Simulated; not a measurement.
# HSn2Ca, r2SCAN: a self-consistent calculation at fixed positions

Program: an electronic-structure code (development build), plane waves with its own PAW datasets. The cell is a known structure type with other elements put in, then strained and with its atoms displaced. It was generated, and needn't be a real material.

## Input

Lengths are in Å, energies in eV and positions fractional. Keys for the starting density, mixing and convergence are left out.

```yaml
crystal:
  lattice:
    - [2.241265, 3.988276, -0.170741]
    - [-2.262453, 4.000508, -0.118754]
    - [-0.058895, -0.189349, 5.140698]
  atoms:
    - { symbol: H, position: [0.660012, 0.671463, 0.953087] }
    - { symbol: Sn, position: [0.345573, 0.305721, 0.438078] }
    - { symbol: Sn, position: [0.661023, 0.645843, 0.603802] }
    - { symbol: Ca, position: [0.997274, 0.014052, 0.011262] }
kpoints:
  mp_grid: { grid: [5, 5, 4], shift: [0.0, 0.5, 0.5] }
magnetization:
  spin_polarized: false
scf:
  occupations: { method: gaussian, width: 0.0191 }
  lower_state_search: "off"
hamiltonian:
  pseudopotentials: { kind: paw }
  xc: r2scan
basis:
  ecutwfc: 500
```

## Result

- Free energy: -13915.1187 eV per cell, -3478.7797 eV per atom (its zero depends on the PAW datasets)
- Energy extrapolated to zero smearing: -13915.1184 eV per cell
- Valence electrons: 39
- k-points at the start of the run: 50
- Spin: not polarised

Electrons near each atom are the smooth valence density's integral over a sphere (radii in Å: H 0.66, Sn 1.40, Ca 1.40). The spheres may overlap, only waves up to 11 Å⁻¹ are summed, and the values aren't ionic charges.

| Atom | Electrons |
|---|---|
| H 1 | 0.66 |
| Sn 2 | 12.39 |
| Sn 3 | 12.47 |
| Ca 4 | 8.33 |

Long-wave Fourier components of the smooth valence density, as its integral over the cell times exp(-iG·r), in electrons:

| h k l | d, Å | Re | Im |
|---|---|---|---|
| 0 0 1 | 5.129 | -11.0 | 2.23 |
| 1 1 0 | 3.986 | -3.01 | -2.40 |
| 0 1 0 | 3.932 | -3.21 | -1.41 |
| 1 0 0 | 3.910 | -4.64 | 0.98 |
| 1 1 -1 | 3.265 | 4.84 | -0.71 |
| 1 0 -1 | 3.197 | 20.8 | 2.87 |
| 0 1 -1 | 3.144 | 19.5 | 4.63 |
| 0 1 1 | 3.097 | 4.78 | -0.41 |
| 1 1 1 | 3.042 | 19.3 | -1.43 |
| 1 0 1 | 3.029 | 5.94 | 0.04 |
| 0 0 2 | 2.565 | 12.1 | -2.32 |
| 1 2 0 | 2.295 | 16.7 | 2.78 |
| 2 1 0 | 2.282 | 17.1 | 1.17 |
| 1 -1 0 | 2.251 | 16.6 | -1.58 |

This state isn't known to be the ground state.
